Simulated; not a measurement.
# Ag4F12Rb4, PBE: a self-consistent calculation at fixed positions

Program: an electronic-structure code (development build), plane waves with its own PAW datasets. The cell is a slab in vacuum. It was generated, and needn't be a real material.

## Input

Lengths are in Å, energies in eV and positions fractional. Keys for the starting density, mixing and convergence are left out.

```yaml
crystal:
  lattice:
    - [6.008372, 0.0, 0.0]
    - [-2.855477, 5.384758, 0.0]
    - [0.0, 0.0, 19.833185]
  atoms:
    - { symbol: Ag, position: [0.838388, 0.188873, 0.221043] }
    - { symbol: Ag, position: [0.209832, 0.839888, 0.478071] }
    - { symbol: Ag, position: [0.164203, 0.871473, 0.095766] }
    - { symbol: Ag, position: [0.526927, 0.52413, 0.350307] }
    - { symbol: F, position: [0.306699, 0.705953, 0.029705] }
    - { symbol: F, position: [0.682963, 0.358399, 0.287373] }
    - { symbol: F, position: [0.003118, 0.057806, 0.15907] }
    - { symbol: F, position: [0.346783, 0.673105, 0.411807] }
    - { symbol: Rb, position: [0.785094, 0.199946, 0.03556] }
    - { symbol: Rb, position: [0.170355, 0.853019, 0.287548] }
    - { symbol: Rb, position: [0.487189, 0.532479, 0.158978] }
    - { symbol: Rb, position: [0.869387, 0.18269, 0.406203] }
    - { symbol: F, position: [0.767795, 0.677634, 0.028173] }
    - { symbol: F, position: [0.149869, 0.329633, 0.281439] }
    - { symbol: F, position: [0.292439, 0.182606, 0.042655] }
    - { symbol: F, position: [0.666525, 0.834178, 0.288935] }
    - { symbol: F, position: [0.533874, 0.044293, 0.161522] }
    - { symbol: F, position: [0.904569, 0.70342, 0.415873] }
    - { symbol: F, position: [0.988194, 0.556449, 0.151978] }
    - { symbol: F, position: [0.363022, 0.204245, 0.406943] }
kpoints:
  mp_grid: { grid: [4, 4, 1], shift: [0.5, 0.0, 0.0] }
magnetization:
  spin_polarized: false
scf:
  occupations: { method: fermi_dirac }
  lower_state_search: "off"
hamiltonian:
  pseudopotentials: { kind: paw }
  xc: pbe
basis:
  ecutwfc: 420
```

## Result

- Free energy: -53132.3955 eV per cell, -2656.6198 eV per atom (its zero depends on the PAW datasets)
- Energy extrapolated to zero smearing: -53132.2962 eV per cell
- Valence electrons: 196
- k-points at the start of the run: 8
- Spin: not polarised

Electrons near each atom are the smooth valence density's integral over a sphere (radii in Å: Ag 1.40, F 0.96, Rb 1.40). The spheres may overlap, only waves up to 11 Å⁻¹ are summed, and the values aren't ionic charges.

| Atom | Electrons |
|---|---|
| Ag 1 | 18.27 |
| Ag 2 | 18.02 |
| Ag 3 | 18.08 |
| Ag 4 | 18.12 |
| F 5 | 6.59 |
| F 6 | 6.68 |
| F 7 | 6.70 |
| F 8 | 6.70 |
| Rb 9 | 7.45 |
| Rb 10 | 7.46 |
| Rb 11 | 7.46 |
| Rb 12 | 7.45 |
| F 13 | 6.56 |
| F 14 | 6.68 |
| F 15 | 6.63 |
| F 16 | 6.68 |
| F 17 | 6.69 |
| F 18 | 6.69 |
| F 19 | 6.67 |
| F 20 | 6.67 |

Long-wave Fourier components of the smooth valence density, as the integral over the cell of the density times exp(-iG·r), in electrons:

| h k l | d, Å | Re | Im |
|---|---|---|---|
| 0 0 1 | 19.833 | 2.83 | -123 |
| 0 0 2 | 9.917 | 2.64 | -0.46 |
| 0 0 3 | 6.611 | 3.59 | -41.4 |
| 0 1 0 | 5.385 | 9.34 | 12.4 |
| 1 0 0 | 5.308 | 6.09 | -12.7 |
| 0 1 1 | 5.197 | 4.77 | -9.36 |
| 0 1 -1 | 5.197 | 17.0 | -7.68 |
| 1 -1 0 | 5.185 | -8.58 | -14.4 |
| 1 0 1 | 5.128 | 16.4 | 5.34 |
| 1 0 -1 | 5.128 | 4.57 | 9.56 |
| 1 -1 1 | 5.016 | -1.45 | 1.44 |
| 1 -1 -1 | 5.016 | -6.99 | 1.96 |
| 0 0 4 | 4.958 | -0.26 | -1.66 |
| 0 1 2 | 4.732 | 7.63 | 7.51 |

This state isn't known to be the ground state.
